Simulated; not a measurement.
# O4Na2Mn2, r2SCAN +U: a self-consistent calculation at fixed positions

Program: an electronic-structure code (development build), plane waves with its own PAW datasets. The cell matches entry 1527537 of the Crystallography Open Database, at 0.978 times its volume per atom.

## Input

Lengths are in Å, energies in eV and positions fractional. Keys for the starting density, mixing and convergence are left out.

```yaml
crystal:
  lattice:
    - [2.83814099, 0.0, 0.0]
    - [0.0, 6.29175851, 0.0]
    - [0.0, 0.0, 4.75008906]
  atoms:
    - { symbol: O, position: [0.25, 0.172, 0.75], spin: 0.0 }
    - { symbol: O, position: [0.75, 0.828, 0.25], spin: 0.0 }
    - { symbol: Na, position: [0.25, 0.133, 0.25], spin: 0.0 }
    - { symbol: Na, position: [0.75, 0.867, 0.75], spin: 0.0 }
    - { symbol: O, position: [0.25, 0.582, 0.75], spin: 0.0 }
    - { symbol: O, position: [0.75, 0.418, 0.25], spin: 0.0 }
    - { symbol: Mn, position: [0.25, 0.6265, 0.25], spin: 4.5 }
    - { symbol: Mn, position: [0.75, 0.3735, 0.75], spin: -4.5 }
kpoints:
  mp_grid: { grid: [6, 3, 4], shift: [0.5, 0.0, 0.5] }
magnetization:
  spin_polarized: true
scf:
  occupations: { method: fermi_dirac }
hamiltonian:
  pseudopotentials: { kind: paw }
  xc: r2scan
  hubbard:
    projectors: all-electron-ortho-atomic
    sites: [{ species: Mn, l: d, u_eff: 4.11 }]
basis:
  ecutwfc: 500
```

## Result

- Free energy: -13062.2509 eV per cell, -1632.7814 eV per atom (its zero depends on the PAW datasets)
- Energy extrapolated to zero smearing: -13062.2509 eV per cell
- Valence electrons: 72
- k-points at the start of the run: 12
- Spin: collinear
- Total spin moment of the cell: about 0.0 μB

Electrons near each atom are the smooth valence density's integral over a sphere (radii in Å: O 0.95, Na 1.40, Mn 1.40). The spheres may overlap, only waves up to 11 Å⁻¹ are summed, and the values aren't ionic charges. The spin moments are the program's own, from other spheres that don't overlap.

| Atom | Electrons | Spin moment, μB |
|---|---|---|
| O 1 | 5.78 | 0.04 |
| O 2 | 5.78 | -0.04 |
| Na 3 | 8.55 | 0.00 |
| Na 4 | 8.55 | 0.00 |
| O 5 | 5.79 | 0.11 |
| O 6 | 5.79 | -0.11 |
| Mn 7 | 15.06 | 3.39 |
| Mn 8 | 15.06 | -3.39 |

Long-wave Fourier components of the smooth valence density, as its integral over the cell times exp(-iG·r), in electrons:

| h k l | d, Å | Re | Im |
|---|---|---|---|
| 0 1 0 | 6.292 | -12.4 | 0.00 |
| 0 1 1 | 3.791 | 9.60 | 0.00 |
| 0 1 -1 | 3.791 | -9.60 | 0.00 |
| 0 2 0 | 3.146 | -2.20 | 0.00 |
| 0 2 1 | 2.623 | -17.3 | 0.00 |
| 0 2 -1 | 2.623 | 17.3 | 0.00 |
| 1 1 0 | 2.587 | 0.76 | 0.00 |
| 1 -1 0 | 2.587 | -0.76 | 0.00 |
| 1 0 1 | 2.436 | -14.5 | 0.00 |
| 1 0 -1 | 2.436 | 14.5 | 0.00 |
| 0 0 2 | 2.375 | -44.3 | 0.00 |
| 1 1 1 | 2.272 | 1.13 | 0.00 |
| 1 1 -1 | 2.272 | -1.13 | 0.00 |
| 1 -1 1 | 2.272 | 1.13 | 0.00 |

This state isn't known to be the ground state.
